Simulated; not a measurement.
# Ge4BaAl2Co2La2, a composed functional: a self-consistent calculation at fixed positions

Program: an electronic-structure code (development build), plane waves with its own PAW datasets. The cell is a stack of two films. It was generated, and needn't be a real material.

## Input

Lengths are in Å, energies in eV and positions fractional. Keys for the starting density, mixing and convergence are left out.

```yaml
crystal:
  lattice:
    - [4.246998, 0.004718, 0.003181]
    - [-0.004718, -4.256641, 0.003878]
    - [0.010824, -0.013194, 14.48355]
  atoms:
    - { symbol: Ge, position: [0.691934, 0.277159, 0.31912] }
    - { symbol: Ge, position: [0.752556, 0.228969, 0.062192] }
    - { symbol: Ba, position: [0.231595, 0.763208, 0.176882] }
    - { symbol: Al, position: [0.700499, 0.669527, 0.409004] }
    - { symbol: Al, position: [0.24143, 0.273795, 0.429562] }
    - { symbol: Co, position: [0.834586, 0.26847, 0.750558] }
    - { symbol: Co, position: [0.40009, 0.797745, 0.742973] }
    - { symbol: La, position: [0.369526, 0.264751, 0.896376] }
    - { symbol: La, position: [0.902925, 0.76249, 0.580188] }
    - { symbol: Ge, position: [0.406113, 0.272521, 0.655784] }
    - { symbol: Ge, position: [0.902124, 0.800761, 0.814847] }
kpoints:
  mp_grid: { grid: [4, 4, 2], shift: [0.5, 0.5, 0.5] }
magnetization:
  spin_polarized: false
scf:
  occupations: { method: fermi_dirac, width: 0.0453 }
  lower_state_search: "off"
hamiltonian:
  pseudopotentials: { kind: paw }
  xc: { exchange: r2scan, correlation: pbesol }
basis:
  ecutwfc: 500
```

## Result

- Free energy: -47114.5911 eV per cell, -4283.1446 eV per atom (its zero depends on the PAW datasets)
- Energy extrapolated to zero smearing: -47114.5514 eV per cell
- Valence electrons: 128
- k-points at the start of the run: 16
- Spin: not polarised

Electrons near each atom are the smooth valence density's integral over a sphere (radii in Å: Ge 1.40, Ba 1.40, Al 1.40, Co 1.39, La 1.40). The spheres may overlap, only waves up to 11 Å⁻¹ are summed, and the values aren't ionic charges.

| Atom | Electrons |
|---|---|
| Ge 1 | 13.21 |
| Ge 2 | 12.81 |
| Ba 3 | 7.37 |
| Al 4 | 2.45 |
| Al 5 | 1.95 |
| Co 6 | 16.92 |
| Co 7 | 16.87 |
| La 8 | 8.22 |
| La 9 | 8.32 |
| Ge 10 | 13.21 |
| Ge 11 | 13.40 |

Long-wave Fourier components of the smooth valence density, as its integral over the cell times exp(-iG·r), in electrons:

| h k l | d, Å | Re | Im |
|---|---|---|---|
| 0 0 1 | 14.483 | 2.50 | 40.0 |
| 0 0 2 | 7.242 | -40.3 | -4.66 |
| 0 0 3 | 4.828 | 9.03 | -27.8 |
| 0 1 0 | 4.257 | 3.68 | -18.4 |
| 1 0 0 | 4.247 | -7.25 | 20.0 |
| 0 1 1 | 4.086 | -4.50 | 1.96 |
| 0 1 -1 | 4.082 | 13.2 | -9.23 |
| 1 0 1 | 4.077 | 9.75 | 3.23 |
| 1 0 -1 | 4.074 | -1.43 | 4.32 |
| 0 1 2 | 3.673 | -4.77 | -5.35 |
| 0 1 -2 | 3.667 | -0.31 | -4.05 |
| 1 0 2 | 3.666 | -3.36 | 3.27 |
| 1 0 -2 | 3.661 | 13.6 | -6.37 |
| 0 0 4 | 3.621 | 8.54 | -18.4 |

This state isn't known to be the ground state.
